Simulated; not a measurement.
# NiF6Pt, PBE: a self-consistent calculation at fixed positions

Program: an electronic-structure code (development build), plane waves with its own PAW datasets. The cell is strained, with displaced atoms. It was generated, and needn't be a real material.

## Input

Lengths are in Å, energies in eV and positions fractional. Keys for the starting density, mixing and convergence are left out.

```yaml
crystal:
  lattice:
    - [4.842274, -0.17296, 0.03624]
    - [-2.570925, 4.132938, 0.053905]
    - [-2.437546, 1.512225, 4.532566]
  atoms:
    - { symbol: Ni, position: [0.501943, 0.491894, 0.489821] }
    - { symbol: F, position: [0.221489, 0.120225, 0.722226] }
    - { symbol: F, position: [0.870459, 0.357459, 0.747652] }
    - { symbol: F, position: [0.596492, 0.751402, 0.743252] }
    - { symbol: F, position: [0.809031, 0.903522, 0.239539] }
    - { symbol: F, position: [0.099202, 0.617818, 0.253482] }
    - { symbol: F, position: [0.397877, 0.233742, 0.284817] }
    - { symbol: Pt, position: [0.994963, 0.989915, 0.013245] }
kpoints:
  mp_grid: { grid: [5, 5, 4], shift: [0.5, 0.5, 0.0] }
magnetization:
  spin_polarized: false
scf:
  occupations: { method: fermi_dirac }
  lower_state_search: "off"
hamiltonian:
  pseudopotentials: { kind: paw }
  xc: pbe
basis:
  ecutwfc: 420
```

## Result

- Free energy: -23203.5628 eV per cell, -2900.4454 eV per atom (its zero depends on the PAW datasets)
- Energy extrapolated to zero smearing: -23203.4428 eV per cell
- Valence electrons: 78
- k-points at the start of the run: 51
- Spin: not polarised

Electrons near each atom are the smooth valence density's integral over a sphere (radii in Å: Ni 1.38, F 0.96, Pt 1.40). The spheres may overlap, only waves up to 11 Å⁻¹ are summed, and the values aren't ionic charges.

| Atom | Electrons |
|---|---|
| Ni 1 | 18.42 |
| F 2 | 6.79 |
| F 3 | 6.80 |
| F 4 | 6.72 |
| F 5 | 7.14 |
| F 6 | 6.81 |
| F 7 | 6.79 |
| Pt 8 | 18.96 |

Long-wave Fourier components of the smooth valence density, as its integral over the cell times exp(-iG·r), in electrons:

| h k l | d, Å | Re | Im |
|---|---|---|---|
| 0 0 1 | 4.524 | -4.21 | -1.96 |
| 1 -1 -1 | 4.092 | 1.49 | 4.18 |
| 1 0 0 | 3.887 | 0.45 | 0.90 |
| 0 1 0 | 3.832 | -0.36 | -1.30 |
| 1 -1 0 | 3.618 | 30.8 | -1.93 |
| 0 1 1 | 3.525 | 30.0 | 2.88 |
| 1 0 -1 | 3.411 | 30.0 | 4.22 |
| 1 -1 -2 | 2.666 | 17.2 | -0.03 |
| 1 0 1 | 2.634 | 20.0 | 0.12 |
| 0 1 -1 | 2.553 | 17.3 | 3.15 |
| 1 -2 -1 | 2.428 | 7.15 | -1.88 |
| 2 -1 -1 | 2.416 | 4.23 | 0.28 |
| 0 1 2 | 2.291 | -3.24 | -4.01 |
| 1 -1 1 | 2.289 | -7.74 | 0.46 |

This state isn't known to be the ground state.
